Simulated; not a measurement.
# Bi10Cd5, r2SCAN: a self-consistent calculation at fixed positions

Program: an electronic-structure code (development build), plane waves with its own PAW datasets. The cell is a known structure type with other elements put in, at an estimated volume, with no exact symmetry. It was generated, and needn't be a real material.

## Input

Lengths are in Å, energies in eV and positions fractional. Keys for the starting density, mixing and convergence are left out.

```yaml
crystal:
  lattice:
    - [3.95992272, 0.1371999, -0.02444714]
    - [-1.8611428, 3.36203182, 0.04922699]
    - [-2.13741325, 1.4193473, 31.37410663]
  atoms:
    - { symbol: Bi, position: [0.333699, 0.623961, 0.05965] }
    - { symbol: Bi, position: [0.719158, 0.383792, 0.942939] }
    - { symbol: Cd, position: [0.987038, 0.981604, 0.003049] }
    - { symbol: Bi, position: [0.075273, 0.890399, 0.249491] }
    - { symbol: Bi, position: [0.909753, 0.057441, 0.751344] }
    - { symbol: Bi, position: [0.764936, 0.198694, 0.348356] }
    - { symbol: Bi, position: [0.24168, 0.783613, 0.652507] }
    - { symbol: Cd, position: [0.491379, 0.575248, 0.385341] }
    - { symbol: Cd, position: [0.496755, 0.455727, 0.601422] }
    - { symbol: Bi, position: [0.136083, 0.86982, 0.448292] }
    - { symbol: Bi, position: [0.972874, 0.164649, 0.552268] }
    - { symbol: Bi, position: [0.737798, 0.285143, 0.146731] }
    - { symbol: Bi, position: [0.276975, 0.659395, 0.847047] }
    - { symbol: Cd, position: [0.419267, 0.669768, 0.192764] }
    - { symbol: Cd, position: [0.607956, 0.373479, 0.799355] }
kpoints:
  mp_grid: { grid: [5, 5, 1], shift: [0.5, 0.5, 0.5] }
magnetization:
  spin_polarized: false
scf:
  occupations: { method: fermi_dirac }
  lower_state_search: "off"
hamiltonian:
  pseudopotentials: { kind: paw }
  xc: r2scan
basis:
  ecutwfc: 500
```

## Result

- Free energy: -165441.6928 eV per cell, -11029.4462 eV per atom (its zero depends on the PAW datasets)
- Energy extrapolated to zero smearing: -165441.5602 eV per cell
- Valence electrons: 250
- k-points at the start of the run: 13
- Spin: not polarised

Electrons near each atom are the smooth valence density's integral over a sphere (radii in Å: Bi 1.40, Cd 1.40). The spheres may overlap, only waves up to 11 Å⁻¹ are summed, and the values aren't ionic charges.

| Atom | Electrons |
|---|---|
| Bi 1 | 12.83 |
| Bi 2 | 12.80 |
| Cd 3 | 18.89 |
| Bi 4 | 12.81 |
| Bi 5 | 12.92 |
| Bi 6 | 13.11 |
| Bi 7 | 12.89 |
| Cd 8 | 19.25 |
| Cd 9 | 19.23 |
| Bi 10 | 12.74 |
| Bi 11 | 12.96 |
| Bi 12 | 12.97 |
| Bi 13 | 12.92 |
| Cd 14 | 19.12 |
| Cd 15 | 19.19 |

Long-wave Fourier components of the smooth valence density, as its integral over the cell times exp(-iG·r), in electrons:

| h k l | d, Å | Re | Im |
|---|---|---|---|
| 0 0 1 | 31.342 | 2.13 | -1.14 |
| 0 0 2 | 15.671 | -5.87 | -2.17 |
| 0 0 3 | 10.447 | 0.97 | -3.37 |
| 0 0 4 | 7.835 | -12.3 | -8.12 |
| 0 0 5 | 6.268 | 81.5 | 10.2 |
| 0 0 6 | 5.224 | 4.29 | -1.87 |
| 0 0 7 | 4.477 | -12.4 | -2.53 |
| 0 0 8 | 3.918 | 1.04 | 0.79 |
| 1 0 0 | 3.528 | -15.6 | -1.23 |
| 1 0 -1 | 3.521 | 11.6 | 6.39 |
| 1 0 1 | 3.491 | 3.39 | 11.2 |
| 0 0 9 | 3.482 | -6.02 | -13.4 |
| 1 0 -2 | 3.471 | 34.8 | -4.91 |
| 0 1 1 | 3.420 | 20.2 | -3.85 |

This state isn't known to be the ground state.
